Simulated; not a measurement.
# YbHo2In, PBE: a self-consistent calculation at fixed positions

Program: an electronic-structure code (development build), plane waves with its own PAW datasets. The cell is a known structure type with other elements put in, then strained and with its atoms displaced. It was generated, and needn't be a real material.

## Input

Lengths are in Å, energies in eV and positions fractional. Keys for the starting density, mixing and convergence are left out.

```yaml
crystal:
  lattice:
    - [-0.000777, 3.655402, 3.49004]
    - [3.698104, 0.065464, 3.423799]
    - [3.733767, 3.624824, 0.029801]
  atoms:
    - { symbol: Yb, position: [0.512323, 0.430499, 0.5286] }
    - { symbol: Ho, position: [0.217653, 0.267739, 0.249709] }
    - { symbol: Ho, position: [0.763522, 0.727053, 0.796306] }
    - { symbol: In, position: [0.005839, 0.964378, 0.03024] }
kpoints:
  mp_grid: { grid: [4, 5, 5], shift: [0.0, 0.5, 0.0] }
magnetization:
  spin_polarized: false
scf:
  occupations: { method: fermi_dirac }
  lower_state_search: "off"
hamiltonian:
  pseudopotentials: { kind: paw }
  xc: pbe
basis:
  ecutwfc: 420
```

## Result

- Free energy: -42026.6976 eV per cell, -10506.6744 eV per atom (its zero depends on the PAW datasets)
- Energy extrapolated to zero smearing: -42026.0476 eV per cell
- Valence electrons: 79
- k-points at the start of the run: 51
- Spin: not polarised

Electrons near each atom are the smooth valence density's integral over a sphere (radii in Å: Yb 1.40, Ho 1.40, In 1.40). The spheres may overlap, only waves up to 11 Å⁻¹ are summed, and the values aren't ionic charges.

| Atom | Electrons |
|---|---|
| Yb 1 | 22.31 |
| Ho 2 | 19.19 |
| Ho 3 | 19.19 |
| In 4 | 11.72 |

Long-wave Fourier components of the smooth valence density, as its integral over the cell times exp(-iG·r), in electrons:

| h k l | d, Å | Re | Im |
|---|---|---|---|
| 1 0 0 | 4.178 | -4.86 | 1.42 |
| 1 1 1 | 4.175 | -14.6 | -3.11 |
| 0 0 1 | 4.125 | -4.75 | 0.93 |
| 0 1 0 | 4.072 | -12.2 | -6.04 |
| 0 1 1 | 3.716 | -3.90 | 8.95 |
| 1 0 1 | 3.606 | -2.92 | -4.13 |
| 1 1 0 | 3.441 | -4.61 | 5.58 |
| 1 1 2 | 2.601 | 44.1 | -6.18 |
| 1 -1 0 | 2.575 | 42.4 | -7.95 |
| 1 0 -1 | 2.538 | 44.3 | 7.31 |
| 2 1 1 | 2.524 | 43.6 | 1.01 |
| 1 2 1 | 2.512 | 41.7 | 8.58 |
| 0 1 -1 | 2.456 | 39.4 | 14.3 |
| 1 -1 -1 | 2.225 | -9.63 | 3.44 |

This state isn't known to be the ground state.
